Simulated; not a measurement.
# Cu2S8K4Nb2, PBE +U: a self-consistent calculation at fixed positions

Program: an electronic-structure code (development build), plane waves with its own PAW datasets. The cell is a slab in vacuum. It was generated, and needn't be a real material.

## Input

Lengths are in Å, energies in eV and positions fractional. Keys for the starting density, mixing and convergence are left out.

```yaml
crystal:
  lattice:
    - [7.127288, 0.0, 0.0]
    - [-2.209485, 5.193617, 0.0]
    - [0.0, 0.0, 20.726761]
  atoms:
    - { symbol: Cu, position: [0.247222, 0.484274, 0.145044], spin: 1.0 }
    - { symbol: Cu, position: [0.768254, 1.8e-05, 0.431076], spin: 1.0 }
    - { symbol: S, position: [0.053488, 0.120319, 0.208161], spin: 0.0 }
    - { symbol: S, position: [0.439734, 0.853155, 0.205653], spin: 0.0 }
    - { symbol: S, position: [0.468892, 0.332045, 0.083502], spin: 0.0 }
    - { symbol: S, position: [0.035044, 0.64407, 0.082599], spin: 0.0 }
    - { symbol: S, position: [0.957237, 0.359574, 0.365401], spin: 0.0 }
    - { symbol: S, position: [0.55569, 0.632677, 0.368504], spin: 0.0 }
    - { symbol: S, position: [0.540312, 0.114442, 0.493644], spin: 0.0 }
    - { symbol: S, position: [0.960779, 0.80035, 0.495896], spin: 0.0 }
    - { symbol: K, position: [0.247985, 0.986665, 0.356122], spin: 0.0 }
    - { symbol: K, position: [0.250272, 0.465577, 0.517699], spin: 0.0 }
    - { symbol: K, position: [0.735036, 0.491119, 0.232019], spin: 0.0 }
    - { symbol: K, position: [0.749177, 0.002896, 0.062092], spin: 0.0 }
    - { symbol: Nb, position: [0.241075, 0.986754, 0.142176], spin: 1.0 }
    - { symbol: Nb, position: [0.772298, 0.477478, 0.439024], spin: 1.0 }
kpoints:
  mp_grid: { grid: [3, 4, 1], shift: [0.5, 0.5, 0.0] }
magnetization:
  spin_polarized: true
scf:
  occupations: { method: fermi_dirac }
hamiltonian:
  pseudopotentials: { kind: paw }
  xc: pbe
  hubbard:
    projectors: all-electron-ortho-atomic
    sites:
      - { species: Cu, l: d, u_eff: 6.45 }
      - { species: Nb, l: d, u_eff: 4.0 }
basis:
  ecutwfc: 420
```

## Result

- Free energy: -35727.6069 eV per cell, -2232.9754 eV per atom (its zero depends on the PAW datasets)
- Energy extrapolated to zero smearing: -35727.6068 eV per cell
- Valence electrons: 148
- k-points at the start of the run: 6
- Spin: collinear, with every site's spin moment under 0.01 μB

Electrons near each atom are the smooth valence density's integral over a sphere (radii in Å: Cu 1.40, S 1.32, K 1.40, Nb 1.40). The spheres may overlap, only waves up to 11 Å⁻¹ are summed, and the values aren't ionic charges.

| Atom | Electrons |
|---|---|
| Cu 1 | 18.69 |
| Cu 2 | 18.68 |
| S 3 | 5.45 |
| S 4 | 5.43 |
| S 5 | 5.36 |
| S 6 | 5.40 |
| S 7 | 5.40 |
| S 8 | 5.26 |
| S 9 | 5.36 |
| S 10 | 5.53 |
| K 11 | 7.80 |
| K 12 | 7.79 |
| K 13 | 7.79 |
| K 14 | 7.79 |
| Nb 15 | 11.66 |
| Nb 16 | 11.60 |

Long-wave Fourier components of the smooth valence density, as its integral over the cell times exp(-iG·r), in electrons:

| h k l | d, Å | Re | Im |
|---|---|---|---|
| 0 0 1 | 20.727 | -20.8 | -82.2 |
| 0 0 2 | 10.363 | 23.7 | -12.4 |
| 0 0 3 | 6.909 | -45.3 | -50.7 |
| 1 0 0 | 6.559 | 3.88 | -0.29 |
| 1 0 1 | 6.253 | -10.8 | -32.8 |
| 1 0 -1 | 6.253 | 5.11 | -29.6 |
| 1 0 2 | 5.542 | -39.0 | 23.8 |
| 1 0 -2 | 5.542 | 43.8 | 19.8 |
| 0 1 0 | 5.194 | 0.18 | -2.36 |
| 0 0 4 | 5.182 | -20.2 | 28.8 |
| 1 -1 0 | 5.175 | -0.28 | 10.8 |
| 0 1 1 | 5.038 | -7.31 | 1.58 |
| 0 1 -1 | 5.038 | -5.50 | -1.00 |
| 1 -1 1 | 5.021 | 4.33 | -1.34 |

This state isn't known to be the ground state.
